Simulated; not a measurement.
# Cd2C3, PBE with spin-orbit coupling: a self-consistent calculation at fixed positions

Program: an electronic-structure code (development build), plane waves with its own PAW datasets. The cell is a known structure type with other elements put in, then strained and with its atoms displaced. It was generated, and needn't be a real material.

## Input

Lengths are in Å, energies in eV and positions fractional. Keys for the starting density, mixing and convergence are left out.

```yaml
crystal:
  lattice:
    - [2.810377, 2.670964, -0.099829]
    - [2.61226, -2.467326, -0.064122]
    - [-1.213317, -0.015004, -5.307099]
  atoms:
    - { symbol: Cd, position: [0.815669, 0.812012, 0.199864] }
    - { symbol: Cd, position: [0.182742, 0.193114, 0.80613] }
    - { symbol: C, position: [0.278107, 0.293528, 0.262368] }
    - { symbol: C, position: [0.681167, 0.70006, 0.739182] }
    - { symbol: C, position: [0.501099, 0.51672, 0.498379] }
kpoints:
  mp_grid: { grid: [5, 5, 4], shift: [0.5, 0.5, 0.5] }
magnetization:
  noncollinear: true
  spin_orbit: true
scf:
  occupations: { method: cold, width: 0.0201 }
hamiltonian:
  pseudopotentials: { kind: paw_fr }
  xc: pbe
basis:
  ecutwfc: 420
```

## Result

- Free energy: -17260.1968 eV per cell, -3452.0394 eV per atom (its zero depends on the PAW datasets)
- Energy extrapolated to zero smearing: -17260.1967 eV per cell
- Valence electrons: 52
- k-points at the start of the run: 50
- Spin: spinor wavefunctions, with every site's spin moment under 0.01 μB

Electrons near each atom are the smooth valence density's integral over a sphere (radii in Å: Cd 1.40, C 1.06). The spheres may overlap, only waves up to 11 Å⁻¹ are summed, and the values aren't ionic charges.

| Atom | Electrons |
|---|---|
| Cd 1 | 18.60 |
| Cd 2 | 18.57 |
| C 3 | 3.60 |
| C 4 | 3.74 |
| C 5 | 3.86 |

Long-wave Fourier components of the smooth valence density, as its integral over the cell times exp(-iG·r), in electrons:

| h k l | d, Å | Re | Im |
|---|---|---|---|
| 0 0 1 | 5.341 | 7.54 | -0.27 |
| 1 0 0 | 3.839 | 8.00 | -0.14 |
| 0 1 0 | 3.555 | 6.67 | 0.07 |
| 1 0 -1 | 3.333 | -13.4 | 0.14 |
| 0 1 -1 | 3.166 | -14.0 | -0.20 |
| 1 0 1 | 2.939 | 24.3 | -0.92 |
| 0 1 1 | 2.789 | 23.5 | -1.17 |
| 0 0 2 | 2.671 | -21.5 | 0.80 |
| 1 1 0 | 2.655 | -18.7 | -0.54 |
| 1 1 -1 | 2.586 | -25.4 | -0.21 |
| 1 -1 0 | 2.563 | 29.3 | 1.08 |
| 1 0 -2 | 2.342 | -20.5 | -0.77 |
| 1 -1 1 | 2.321 | 4.52 | -0.14 |
| 1 -1 -1 | 2.302 | 6.37 | 0.14 |

This state isn't known to be the ground state.
